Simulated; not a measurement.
# La4Cs2Ag4, a composed functional: a self-consistent calculation at fixed positions

Program: an electronic-structure code (development build), plane waves with its own PAW datasets. The cell is a known structure type with other elements put in, at an estimated volume. It was generated, and needn't be a real material.

## Input

Lengths are in Å, energies in eV and positions fractional. Keys for the starting density, mixing and convergence are left out.

```yaml
crystal:
  lattice:
    - [4.259681, 0.0, 0.0]
    - [-2.12984, 3.688995, 0.0]
    - [0.0, 0.0, 18.679731]
  atoms:
    - { symbol: La, position: [0.0, 0.0, 0.39078] }
    - { symbol: La, position: [0.0, 0.0, 0.89078] }
    - { symbol: La, position: [0.0, 0.0, 0.10922] }
    - { symbol: La, position: [0.0, 0.0, 0.60922] }
    - { symbol: Cs, position: [0.6667, 0.3333, 0.25] }
    - { symbol: Cs, position: [0.3334, 0.6667, 0.75] }
    - { symbol: Ag, position: [0.6667, 0.3333, 0.50262] }
    - { symbol: Ag, position: [0.3334, 0.6667, 0.00262] }
    - { symbol: Ag, position: [0.6667, 0.3333, 0.99738] }
    - { symbol: Ag, position: [0.3333, 0.6666, 0.49738] }
kpoints:
  mp_grid: { grid: [3, 3, 1], shift: [0, 0, 0] }
magnetization:
  spin_polarized: false
scf:
  occupations: { method: methfessel_paxton, width: 0.1209 }
hamiltonian:
  pseudopotentials: { kind: paw }
  xc:
    exchange: hjs_pbesol
    correlation: pbesol
    exx: { coeff: 0.225, omega: 0.295 }
basis:
  ecutwfc: 420
```

## Result

The hybrid ran on the mesh above. Its free energy and density were then corrected to a 5×5×1 mesh, by adding the change that a PBEsol run showed between the two meshes.

- Free energy: -66131.2072 eV per cell, -6613.1207 eV per atom (its zero depends on the PAW datasets)
- Valence electrons: 138
- k-points at the start of the run: 5
- Spin: not polarised

Electrons near each atom are the smooth valence density's integral over a sphere (radii in Å: La 1.40, Cs 1.40, Ag 1.40). The spheres may overlap, only waves up to 11 Å⁻¹ are summed, and the values aren't ionic charges.

| Atom | Electrons |
|---|---|
| La 1 | 8.18 |
| La 2 | 8.18 |
| La 3 | 8.18 |
| La 4 | 8.18 |
| Cs 5 | 6.72 |
| Cs 6 | 6.72 |
| Ag 7 | 18.50 |
| Ag 8 | 18.50 |
| Ag 9 | 18.50 |
| Ag 10 | 18.50 |

Long-wave Fourier components of the smooth valence density, as its integral over the cell times exp(-iG·r), in electrons:

| h k l | d, Å | Re | Im |
|---|---|---|---|
| 0 0 2 | 9.340 | 64.6 | 0.00 |
| 0 0 4 | 4.670 | 48.9 | 0.00 |
| 0 1 0 | 3.689 | -11.7 | 0.00 |
| 1 0 0 | 3.689 | -11.7 | 0.01 |
| 1 -1 0 | 3.689 | -11.7 | 0.01 |
| 0 1 1 | 3.619 | -5.99 | 0.00 |
| 0 1 -1 | 3.619 | 6.00 | 0.00 |
| 1 0 1 | 3.619 | 5.98 | 0.00 |
| 1 0 -1 | 3.619 | -6.00 | 0.01 |
| 1 -1 1 | 3.619 | -5.99 | 0.00 |
| 1 -1 -1 | 3.619 | 5.99 | 0.00 |
| 0 1 2 | 3.431 | -20.0 | 0.00 |
| 0 1 -2 | 3.431 | -20.0 | 0.00 |
| 1 0 2 | 3.431 | -20.0 | 0.00 |

This state isn't known to be the ground state.
